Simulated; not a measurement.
# Au4Yb2, PBE: a self-consistent calculation at fixed positions

Program: an electronic-structure code (development build), plane waves with its own PAW datasets. The cell matches entry 1510477 of the Crystallography Open Database, at 0.973 times its volume per atom.

## Input

Lengths are in Å, energies in eV and positions fractional. Keys for the starting density, mixing and convergence are left out.

```yaml
crystal:
  lattice:
    - [0.0, 0.0, 8.80241669]
    - [3.60020488, 0.0, 0.0]
    - [0.0, 3.60020488, 0.0]
  atoms:
    - { symbol: Au, position: [0.333, 0.0, 0.0] }
    - { symbol: Au, position: [0.833, 0.5, 0.5] }
    - { symbol: Au, position: [0.167, 0.5, 0.5] }
    - { symbol: Au, position: [0.667, 0.0, 0.0] }
    - { symbol: Yb, position: [0.0, 0.0, 0.0], spin: 1.0 }
    - { symbol: Yb, position: [0.5, 0.5, 0.5], spin: 1.0 }
kpoints:
  mp_grid: { grid: [2, 5, 5], shift: [0.5, 0.0, 0.0] }
magnetization:
  spin_polarized: true
scf:
  occupations: { method: fermi_dirac }
hamiltonian:
  pseudopotentials: { kind: paw }
  xc: pbe
basis:
  ecutwfc: 420
```

## Result

- Free energy: -80191.3612 eV per cell, -13365.2269 eV per atom (its zero depends on the PAW datasets)
- Energy extrapolated to zero smearing: -80191.1833 eV per cell
- Valence electrons: 124
- k-points at the start of the run: 6
- Spin: collinear
- Total spin moment of the cell: about 0.5 μB

Electrons near each atom are the smooth valence density's integral over a sphere (radii in Å: Au 1.40, Yb 1.40). The spheres may overlap, only waves up to 11 Å⁻¹ are summed, and the values aren't ionic charges. The spin moments are the program's own, from other spheres that don't overlap.

| Atom | Electrons | Spin moment, μB |
|---|---|---|
| Au 1 | 17.95 | 0.00 |
| Au 2 | 17.95 | 0.00 |
| Au 3 | 17.95 | 0.00 |
| Au 4 | 17.95 | 0.00 |
| Yb 5 | 22.21 | 0.24 |
| Yb 6 | 22.21 | 0.24 |

Long-wave Fourier components of the smooth valence density, as its integral over the cell times exp(-iG·r), in electrons:

| h k l | d, Å | Re | Im |
|---|---|---|---|
| 2 0 0 | 4.401 | 9.06 | 0.00 |
| 1 0 1 | 3.332 | 9.35 | 0.00 |
| 1 0 -1 | 3.332 | 9.35 | 0.00 |
| 1 1 0 | 3.332 | 9.35 | 0.00 |
| 1 -1 0 | 3.332 | 9.35 | 0.00 |
| 0 1 1 | 2.546 | 69.0 | 0.00 |
| 0 1 -1 | 2.546 | 69.0 | 0.00 |
| 3 0 1 | 2.274 | 61.1 | 0.00 |
| 3 0 -1 | 2.274 | 61.1 | 0.00 |
| 3 1 0 | 2.274 | 61.1 | 0.00 |
| 3 -1 0 | 2.274 | 61.1 | 0.00 |
| 2 1 1 | 2.204 | 9.72 | 0.00 |
| 2 1 -1 | 2.204 | 9.72 | 0.00 |
| 2 -1 1 | 2.204 | 9.72 | 0.00 |

This state isn't known to be the ground state.
